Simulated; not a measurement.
# NbCrF6, r2SCAN: a self-consistent calculation at fixed positions

Program: an electronic-structure code (development build), plane waves with its own PAW datasets. The cell is disordered. It was generated, and needn't be a real material.

## Input

Lengths are in Å, energies in eV and positions fractional. Keys for the starting density, mixing and convergence are left out.

```yaml
crystal:
  lattice:
    - [4.946889, 0.67845, 0.2511]
    - [-0.311043, 5.482644, -0.130437]
    - [-0.543467, -1.005199, 5.2608]
  atoms:
    - { symbol: Nb, position: [0.216891, 0.625563, 0.253578] }
    - { symbol: Cr, position: [0.781186, 0.837136, 0.767381] }
    - { symbol: F, position: [0.874827, 0.236221, 0.284619] }
    - { symbol: F, position: [0.057079, 0.257772, 0.796166] }
    - { symbol: F, position: [0.633188, 0.408335, 0.895908] }
    - { symbol: F, position: [0.331178, 0.046107, 0.013848] }
    - { symbol: F, position: [0.652939, 0.945483, 0.294766] }
    - { symbol: F, position: [0.361115, 0.148028, 0.538338] }
kpoints:
  mp_grid: { grid: [4, 4, 4], shift: [0.5, 0.0, 0.0] }
magnetization:
  spin_polarized: false
scf:
  occupations: { method: methfessel_paxton, width: 0.0258 }
  lower_state_search: "off"
hamiltonian:
  pseudopotentials: { kind: paw }
  xc: r2scan
basis:
  ecutwfc: 500
```

## Result

- Free energy: -12783.9827 eV per cell, -1597.9978 eV per atom (its zero depends on the PAW datasets)
- Energy extrapolated to zero smearing: -12783.9827 eV per cell
- Valence electrons: 69
- k-points at the start of the run: 32
- Spin: not polarised

Electrons near each atom are the smooth valence density's integral over a sphere (radii in Å: Nb 1.40, Cr 1.40, F 0.96). The spheres may overlap, only waves up to 11 Å⁻¹ are summed, and the values aren't ionic charges.

| Atom | Electrons |
|---|---|
| Nb 1 | 10.36 |
| Cr 2 | 12.18 |
| F 3 | 6.52 |
| F 4 | 6.47 |
| F 5 | 6.52 |
| F 6 | 6.54 |
| F 7 | 6.51 |
| F 8 | 6.47 |

Long-wave Fourier components of the smooth valence density, as its integral over the cell times exp(-iG·r), in electrons:

| h k l | d, Å | Re | Im |
|---|---|---|---|
| 0 1 0 | 5.367 | 10.3 | -4.78 |
| 0 0 1 | 5.260 | 5.10 | 0.42 |
| 1 0 0 | 4.975 | -0.48 | 3.88 |
| 0 1 -1 | 4.197 | -4.79 | -2.03 |
| 1 1 0 | 3.771 | -10.4 | 2.19 |
| 1 0 -1 | 3.731 | 8.26 | -0.58 |
| 1 -1 0 | 3.537 | 0.42 | 5.87 |
| 1 0 1 | 3.508 | -9.04 | 2.75 |
| 0 1 1 | 3.431 | -1.19 | 1.89 |
| 1 1 -1 | 3.378 | 0.23 | 4.17 |
| 1 -1 1 | 3.062 | 9.79 | 16.6 |
| 1 1 1 | 2.825 | 8.03 | -15.5 |
| 1 -1 -1 | 2.823 | -7.41 | -25.5 |
| 0 2 0 | 2.683 | -5.34 | 1.57 |

This state isn't known to be the ground state.
